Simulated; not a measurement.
# Lu2H4, r2SCAN: a self-consistent calculation at fixed positions

Program: an electronic-structure code (development build), plane waves with its own PAW datasets. The cell is disordered. It was generated, and needn't be a real material.

## Input

Lengths are in Å, energies in eV and positions fractional. Keys for the starting density, mixing and convergence are left out.

```yaml
crystal:
  lattice:
    - [4.055348, -0.179246, 0.224939]
    - [0.012216, 3.976903, -0.204866]
    - [-0.131091, -0.038108, 4.032468]
  atoms:
    - { symbol: Lu, position: [0.215653, 0.994109, 0.005917] }
    - { symbol: Lu, position: [0.808999, 0.55718, 0.48601] }
    - { symbol: H, position: [0.437788, 0.121701, 0.479299] }
    - { symbol: H, position: [0.547155, 0.542882, 0.95542] }
    - { symbol: H, position: [0.667873, 0.163493, 0.796343] }
    - { symbol: H, position: [0.818301, 0.329961, 0.994243] }
kpoints:
  mp_grid: { grid: [5, 5, 5], shift: [0.5, 0.5, 0.0] }
magnetization:
  spin_polarized: false
scf:
  occupations: { method: fermi_dirac }
  lower_state_search: "off"
hamiltonian:
  pseudopotentials: { kind: paw }
  xc: r2scan
basis:
  ecutwfc: 500
```

## Result

- Free energy: -29550.7615 eV per cell, -4925.1269 eV per atom (its zero depends on the PAW datasets)
- Energy extrapolated to zero smearing: -29550.7241 eV per cell
- Valence electrons: 54
- k-points at the start of the run: 63
- Spin: not polarised

Electrons near each atom are the smooth valence density's integral over a sphere (radii in Å: Lu 1.40, H 0.66). The spheres may overlap, only waves up to 11 Å⁻¹ are summed, and the values aren't ionic charges.

| Atom | Electrons |
|---|---|
| Lu 1 | 22.94 |
| Lu 2 | 22.94 |
| H 3 | 0.63 |
| H 4 | 0.66 |
| H 5 | 0.68 |
| H 6 | 0.68 |

Long-wave Fourier components of the smooth valence density, as its integral over the cell times exp(-iG·r), in electrons:

| h k l | d, Å | Re | Im |
|---|---|---|---|
| 1 0 0 | 4.061 | 9.89 | 0.44 |
| 0 0 1 | 4.026 | 1.10 | -1.60 |
| 0 1 0 | 3.971 | 1.06 | 5.93 |
| 0 1 -1 | 2.916 | 30.2 | -6.14 |
| 1 -1 0 | 2.901 | 1.89 | -34.0 |
| 1 0 1 | 2.889 | -2.13 | -31.9 |
| 1 0 -1 | 2.830 | -2.34 | -29.3 |
| 1 1 0 | 2.781 | -6.19 | -28.2 |
| 0 1 1 | 2.746 | 30.9 | -4.37 |
| 1 -1 1 | 2.422 | 0.93 | 0.35 |
| 1 1 -1 | 2.318 | 16.2 | -5.26 |
| 1 -1 -1 | 2.291 | 4.55 | 1.13 |
| 1 1 1 | 2.259 | 12.3 | -2.84 |
| 2 0 0 | 2.030 | -20.8 | 3.42 |

This state isn't known to be the ground state.
